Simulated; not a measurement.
# Sc3Br5, PBE: a self-consistent calculation at fixed positions

Program: an electronic-structure code (development build), plane waves with its own PAW datasets. The cell is a known structure type with other elements put in, at an estimated volume. It was generated, and needn't be a real material.

## Input

Lengths are in Å, energies in eV and positions fractional. Keys for the starting density, mixing and convergence are left out.

```yaml
crystal:
  lattice:
    - [4.026299, 0.0, 0.0]
    - [0.0, 4.026299, 0.0]
    - [0.0, 0.0, 14.111173]
  atoms:
    - { symbol: Sc, position: [0.5, 0.5, 0.125] }
    - { symbol: Sc, position: [0.5, 0.5, 0.875] }
    - { symbol: Br, position: [0.0, 0.0, 0.25] }
    - { symbol: Br, position: [0.0, 0.0, 0.75] }
    - { symbol: Br, position: [0.0, 0.0, 0.0] }
    - { symbol: Br, position: [0.5, 0.5, 0.375] }
    - { symbol: Br, position: [0.5, 0.5, 0.625] }
    - { symbol: Sc, position: [0.0, 0.0, 0.5] }
kpoints:
  mp_grid: { grid: [5, 5, 2], shift: [0.0, 0.0, 0.0] }
magnetization:
  spin_polarized: false
scf:
  occupations: { method: methfessel_paxton, width: 0.1991 }
  lower_state_search: "off"
hamiltonian:
  pseudopotentials: { kind: paw }
  xc: pbe
basis:
  ecutwfc: 420
```

## Result

- Free energy: -20328.7976 eV per cell, -2541.0997 eV per atom (its zero depends on the PAW datasets)
- Energy extrapolated to zero smearing: -20328.7895 eV per cell
- Valence electrons: 68
- k-points at the start of the run: 12
- Spin: not polarised

Electrons near each atom are the smooth valence density's integral over a sphere (radii in Å: Sc 1.40, Br 1.40). The spheres may overlap, only waves up to 11 Å⁻¹ are summed, and the values aren't ionic charges.

| Atom | Electrons |
|---|---|
| Sc 1 | 9.21 |
| Sc 2 | 9.21 |
| Br 3 | 6.01 |
| Br 4 | 6.01 |
| Br 5 | 6.00 |
| Br 6 | 6.01 |
| Br 7 | 6.01 |
| Sc 8 | 9.11 |

Long-wave Fourier components of the smooth valence density, as its integral over the cell times exp(-iG·r), in electrons:

| h k l | d, Å | Re | Im |
|---|---|---|---|
| 0 0 1 | 14.111 | 1.59 | 0.00 |
| 0 0 2 | 7.056 | 3.52 | 0.00 |
| 0 0 3 | 4.704 | -8.02 | 0.00 |
| 0 1 0 | 4.026 | -3.57 | 0.00 |
| 1 0 0 | 4.026 | -3.57 | 0.00 |
| 0 1 1 | 3.872 | -8.08 | 0.00 |
| 0 1 -1 | 3.872 | -8.08 | 0.00 |
| 1 0 1 | 3.872 | -8.08 | 0.00 |
| 1 0 -1 | 3.872 | -8.08 | 0.00 |
| 0 0 4 | 3.528 | -3.17 | 0.00 |
| 0 1 2 | 3.497 | 3.07 | 0.00 |
| 0 1 -2 | 3.497 | 3.07 | 0.00 |
| 1 0 2 | 3.497 | 3.07 | 0.00 |
| 1 0 -2 | 3.497 | 3.07 | 0.00 |

This state isn't known to be the ground state.
